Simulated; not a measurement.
# TbIrRh4, r2SCAN: a self-consistent calculation at fixed positions

Program: an electronic-structure code (development build), plane waves with its own PAW datasets. The cell is a crystal's, with a point defect. It was generated, and needn't be a real material.

## Input

Lengths are in Å, energies in eV and positions fractional. Keys for the starting density, mixing and convergence are left out.

```yaml
crystal:
  lattice:
    - [2.450852, 4.522391, -0.010755]
    - [-2.769712, 4.706485, 0.061899]
    - [-0.06071, 0.024674, 4.419908]
  atoms:
    - { symbol: Tb, position: [0.96939, 0.013761, 0.99779] }
    - { symbol: Ir, position: [0.498709, 0.504926, 0.500698] }
    - { symbol: Rh, position: [0.507873, 0.989497, 0.506252] }
    - { symbol: Rh, position: [0.014152, 0.495477, 0.509096] }
    - { symbol: Rh, position: [0.352307, 0.293246, 0.004591] }
    - { symbol: Rh, position: [0.681905, 0.647874, 0.02576] }
kpoints:
  mp_grid: { grid: [4, 4, 4], shift: [0.0, 0.5, 0.0] }
magnetization:
  spin_polarized: false
scf:
  occupations: { method: fermi_dirac, width: 0.0802 }
  lower_state_search: standard
hamiltonian:
  pseudopotentials: { kind: paw }
  xc: r2scan
basis:
  ecutwfc: 500
```

## Result

- Free energy: -47562.5532 eV per cell, -7927.0922 eV per atom (its zero depends on the PAW datasets)
- Energy extrapolated to zero smearing: -47562.4675 eV per cell
- Valence electrons: 104
- k-points at the start of the run: 32
- Spin: not polarised

Electrons near each atom are the smooth valence density's integral over a sphere (radii in Å: Tb 1.40, Ir 1.40, Rh 1.40). The spheres may overlap, only waves up to 11 Å⁻¹ are summed, and the values aren't ionic charges.

| Atom | Electrons |
|---|---|
| Tb 1 | 16.73 |
| Ir 2 | 16.00 |
| Rh 3 | 16.35 |
| Rh 4 | 16.44 |
| Rh 5 | 16.35 |
| Rh 6 | 16.34 |

Long-wave Fourier components of the smooth valence density, as its integral over the cell times exp(-iG·r), in electrons:

| h k l | d, Å | Re | Im |
|---|---|---|---|
| 0 1 0 | 4.676 | -10.6 | -2.63 |
| 1 1 0 | 4.606 | -14.5 | 0.72 |
| 0 0 1 | 4.418 | 1.37 | -1.01 |
| 1 0 0 | 4.405 | -12.6 | 3.66 |
| 0 1 1 | 3.259 | 14.3 | -2.70 |
| 1 1 1 | 3.204 | 10.3 | 0.42 |
| 1 1 -1 | 3.173 | 13.0 | 0.00 |
| 0 1 -1 | 3.166 | 11.6 | -4.83 |
| 1 0 -1 | 3.149 | 9.51 | 2.66 |
| 1 0 1 | 3.092 | 12.1 | 5.11 |
| 1 2 0 | 2.729 | 20.4 | 4.62 |
| 1 -1 0 | 2.605 | 17.4 | -0.05 |
| 2 1 0 | 2.568 | 19.6 | 3.62 |
| 1 2 1 | 2.346 | 32.8 | 3.70 |

This state isn't known to be the ground state.
